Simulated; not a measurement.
# Se4Fe2, a composed functional: a self-consistent calculation at fixed positions

Program: an electronic-structure code (development build), plane waves with its own PAW datasets. The cell is a known structure type with other elements put in, at an estimated volume. It was generated, and needn't be a real material.

## Input

Lengths are in Å, energies in eV and positions fractional. Keys for the starting density, mixing and convergence are left out.

```yaml
crystal:
  lattice:
    - [1.617695, 2.801928, 0.0]
    - [-1.617695, 2.801928, 0.0]
    - [0.0, 0.0, 12.693592]
  atoms:
    - { symbol: Se, position: [0.3333, 0.3334, 0.625], spin: 0.0 }
    - { symbol: Se, position: [0.6666, 0.6667, 0.125], spin: 0.0 }
    - { symbol: Se, position: [0.3333, 0.3334, 0.875], spin: 0.0 }
    - { symbol: Se, position: [0.6667, 0.6667, 0.375], spin: 0.0 }
    - { symbol: Fe, position: [0.3333, 0.3334, 0.25], spin: 4.0 }
    - { symbol: Fe, position: [0.6666, 0.6667, 0.75], spin: 4.0 }
kpoints:
  mp_grid: { grid: [4, 4, 1], shift: [0, 0, 0] }
magnetization:
  spin_polarized: true
scf:
  occupations: { method: fermi_dirac }
hamiltonian:
  pseudopotentials: { kind: paw }
  xc:
    exchange: pbe
    correlation: pbe
    exx: { coeff: 0.106, omega: 0.319 }
basis:
  ecutwfc: 420
```

## Result

The hybrid ran on the mesh above. Its free energy and density were then corrected to a 6×6×2 mesh, by adding the change that a PBE run showed between the two meshes.

- Free energy: -30839.0503 eV per cell, -5139.8417 eV per atom (its zero depends on the PAW datasets)
- Valence electrons: 96
- k-points at the start of the run: 10
- Spin: collinear
- Total spin moment of the cell: about 4.2 μB

Electrons near each atom are the smooth valence density's integral over a sphere (radii in Å: Se 1.40, Fe 1.40). The spheres may overlap, only waves up to 11 Å⁻¹ are summed, and the values aren't ionic charges. The spin moments are the program's own, from other spheres that don't overlap.

| Atom | Electrons | Spin moment, μB |
|---|---|---|
| Se 1 | 14.97 | -0.16 |
| Se 2 | 14.97 | -0.16 |
| Se 3 | 14.97 | -0.16 |
| Se 4 | 14.97 | -0.16 |
| Fe 5 | 15.73 | 2.53 |
| Fe 6 | 15.73 | 2.53 |

Long-wave Fourier components of the smooth valence density, as the integral over the cell of the density times exp(-iG·r), in electrons:

| h k l | d, Å | Re | Im |
|---|---|---|---|
| 0 0 2 | 6.347 | -29.3 | 0.00 |
| 0 0 4 | 3.173 | -21.4 | 0.00 |
| 0 1 0 | 2.802 | -31.7 | 0.01 |
| 1 0 0 | 2.802 | -31.7 | -0.01 |
| 1 1 0 | 2.802 | -31.7 | 0.00 |
| 0 1 1 | 2.736 | 6.27 | 0.00 |
| 0 1 -1 | 2.736 | -6.27 | 0.00 |
| 1 0 1 | 2.736 | 6.27 | 0.00 |
| 1 0 -1 | 2.736 | -6.28 | 0.00 |
| 1 1 1 | 2.736 | -6.27 | 0.00 |
| 1 1 -1 | 2.736 | 6.27 | -0.01 |
| 0 1 2 | 2.563 | 10.3 | 0.00 |
| 0 1 -2 | 2.563 | 10.3 | 0.00 |
| 1 0 2 | 2.563 | 10.3 | 0.01 |

This state isn't known to be the ground state. The atoms' spin moments are those before the correction to the finer mesh.
